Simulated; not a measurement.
# O8PrP4Ba2, PBE: a self-consistent calculation at fixed positions

Program: an electronic-structure code (development build), plane waves with its own PAW datasets. The cell is a known structure type with other elements put in, then strained and with its atoms displaced. It was generated, and needn't be a real material.

## Input

Lengths are in Å, energies in eV and positions fractional. Keys for the starting density, mixing and convergence are left out.

```yaml
crystal:
  lattice:
    - [-4.155612, -0.034031, 0.084558]
    - [-0.034198, -4.073973, -0.034814]
    - [-0.28002, 2.15872, 14.217719]
  atoms:
    - { symbol: O, position: [0.506077, 0.989053, 0.105178] }
    - { symbol: O, position: [0.489522, 0.905799, 0.893862] }
    - { symbol: Pr, position: [0.593326, 0.505946, 0.008311] }
    - { symbol: P, position: [0.942583, 0.217843, 0.430473] }
    - { symbol: P, position: [0.979007, 0.755175, 0.56955] }
    - { symbol: P, position: [0.973865, 0.091732, 0.129959] }
    - { symbol: P, position: [0.014734, 0.913097, 0.872094] }
    - { symbol: O, position: [0.027448, 0.716198, 0.438298] }
    - { symbol: O, position: [0.006735, 0.285605, 0.545714] }
    - { symbol: O, position: [0.014979, 0.562658, 0.114284] }
    - { symbol: O, position: [0.022969, 0.455502, 0.891697] }
    - { symbol: O, position: [0.040211, 0.146493, 0.264841] }
    - { symbol: O, position: [0.991278, 0.859487, 0.704132] }
    - { symbol: Ba, position: [0.498852, 0.683959, 0.284594] }
    - { symbol: Ba, position: [0.507778, 0.372692, 0.722111] }
kpoints:
  mp_grid: { grid: [4, 5, 2], shift: [0.0, 0.5, 0.0] }
magnetization:
  spin_polarized: false
scf:
  occupations: { method: methfessel_paxton, width: 0.061 }
  lower_state_search: "off"
hamiltonian:
  pseudopotentials: { kind: paw }
  xc: pbe
basis:
  ecutwfc: 420
```

## Result

- Free energy: -26397.7181 eV per cell, -1759.8479 eV per atom (its zero depends on the PAW datasets)
- Energy extrapolated to zero smearing: -26397.7157 eV per cell
- Valence electrons: 101
- k-points at the start of the run: 22
- Spin: not polarised

Electrons near each atom are the smooth valence density's integral over a sphere (radii in Å: O 0.95, Pr 1.40, P 1.39, Ba 1.40). The spheres may overlap, only waves up to 11 Å⁻¹ are summed, and the values aren't ionic charges.

| Atom | Electrons |
|---|---|
| O 1 | 5.62 |
| O 2 | 5.58 |
| Pr 3 | 10.43 |
| P 4 | 5.15 |
| P 5 | 5.00 |
| P 6 | 4.66 |
| P 7 | 4.49 |
| O 8 | 5.65 |
| O 9 | 5.78 |
| O 10 | 5.63 |
| O 11 | 5.62 |
| O 12 | 5.56 |
| O 13 | 5.58 |
| Ba 14 | 7.34 |
| Ba 15 | 7.32 |

Long-wave Fourier components of the smooth valence density, as its integral over the cell times exp(-iG·r), in electrons:

| h k l | d, Å | Re | Im |
|---|---|---|---|
| 0 0 1 | 14.190 | 11.7 | -1.54 |
| 0 0 2 | 7.095 | 4.18 | -1.64 |
| 0 0 3 | 4.730 | -0.52 | -0.65 |
| 1 0 0 | 4.152 | 13.7 | 2.73 |
| 0 1 -1 | 4.042 | -3.31 | 3.74 |
| 1 0 1 | 4.031 | -17.7 | 2.97 |
| 0 1 0 | 4.022 | -4.24 | 5.10 |
| 1 0 -1 | 3.942 | -16.0 | 3.53 |
| 0 1 -2 | 3.765 | -4.97 | 1.16 |
| 0 1 1 | 3.717 | -3.40 | 0.58 |
| 1 0 2 | 3.650 | 5.44 | 3.52 |
| 0 0 4 | 3.547 | -1.41 | 1.78 |
| 1 0 -2 | 3.521 | 0.61 | 5.28 |
| 0 1 -3 | 3.337 | -9.64 | 0.60 |

This state isn't known to be the ground state.
